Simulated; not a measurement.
# HfOs, a composed functional: a self-consistent calculation at fixed positions

Program: an electronic-structure code (development build), plane waves with its own PAW datasets. The cell is a known structure type with other elements put in, at an estimated volume. It was generated, and needn't be a real material.

## Input

Lengths are in Å, energies in eV and positions fractional. Keys for the starting density, mixing and convergence are left out.

```yaml
crystal:
  lattice:
    - [0.0, 2.453959, 2.453959]
    - [2.453959, 0.0, 2.453959]
    - [2.453959, 2.453959, 0.0]
  atoms:
    - { symbol: Hf, position: [0.0, 0.0, 0.0] }
    - { symbol: Os, position: [0.5, 0.5, 0.5] }
kpoints:
  mp_grid: { grid: [4, 4, 4], shift: [0, 0, 0] }
magnetization:
  spin_polarized: false
scf:
  occupations: { method: fermi_dirac }
hamiltonian:
  pseudopotentials: { kind: paw }
  xc:
    exchange: pbe
    correlation: pbe
    exx: [{ coeff: 0.234, omega: 0.546 }, { coeff: 0.05 }]
basis:
  ecutwfc: 420
```

## Result

The hybrid ran on the mesh above. Its free energy and density were then corrected to a 6×6×6 mesh, by adding the change that a PBE run showed between the two meshes.

- Free energy: -27103.9017 eV per cell, -13551.9509 eV per atom (its zero depends on the PAW datasets)
- Valence electrons: 42
- k-points at the start of the run: 8
- Spin: not polarised

Electrons near each atom are the smooth valence density's integral over a sphere (radii in Å: Hf 1.40, Os 1.40). The spheres may overlap, only waves up to 11 Å⁻¹ are summed, and the values aren't ionic charges.

| Atom | Electrons |
|---|---|
| Hf 1 | 25.08 |
| Os 2 | 15.80 |

Long-wave Fourier components of the smooth valence density, as its integral over the cell times exp(-iG·r), in electrons:

| h k l | d, Å | Re | Im |
|---|---|---|---|
| 0 0 1 | 2.834 | 8.13 | 0.00 |
| 0 1 0 | 2.834 | 8.13 | 0.00 |
| 1 0 0 | 2.834 | 8.13 | 0.00 |
| 1 1 1 | 2.834 | 8.13 | 0.00 |
| 0 1 1 | 2.454 | 22.2 | 0.00 |
| 1 0 1 | 2.454 | 22.2 | 0.00 |
| 1 1 0 | 2.454 | 22.2 | 0.00 |
| 1 2 1 | 1.735 | 13.8 | 0.00 |
| 2 1 1 | 1.735 | 13.8 | 0.00 |
| 0 1 -1 | 1.735 | 13.8 | 0.00 |
| 1 0 -1 | 1.735 | 13.8 | 0.00 |
| 1 1 2 | 1.735 | 13.8 | 0.00 |
| 1 -1 0 | 1.735 | 13.8 | 0.00 |
| 0 1 2 | 1.480 | 5.18 | 0.00 |

This state isn't known to be the ground state.
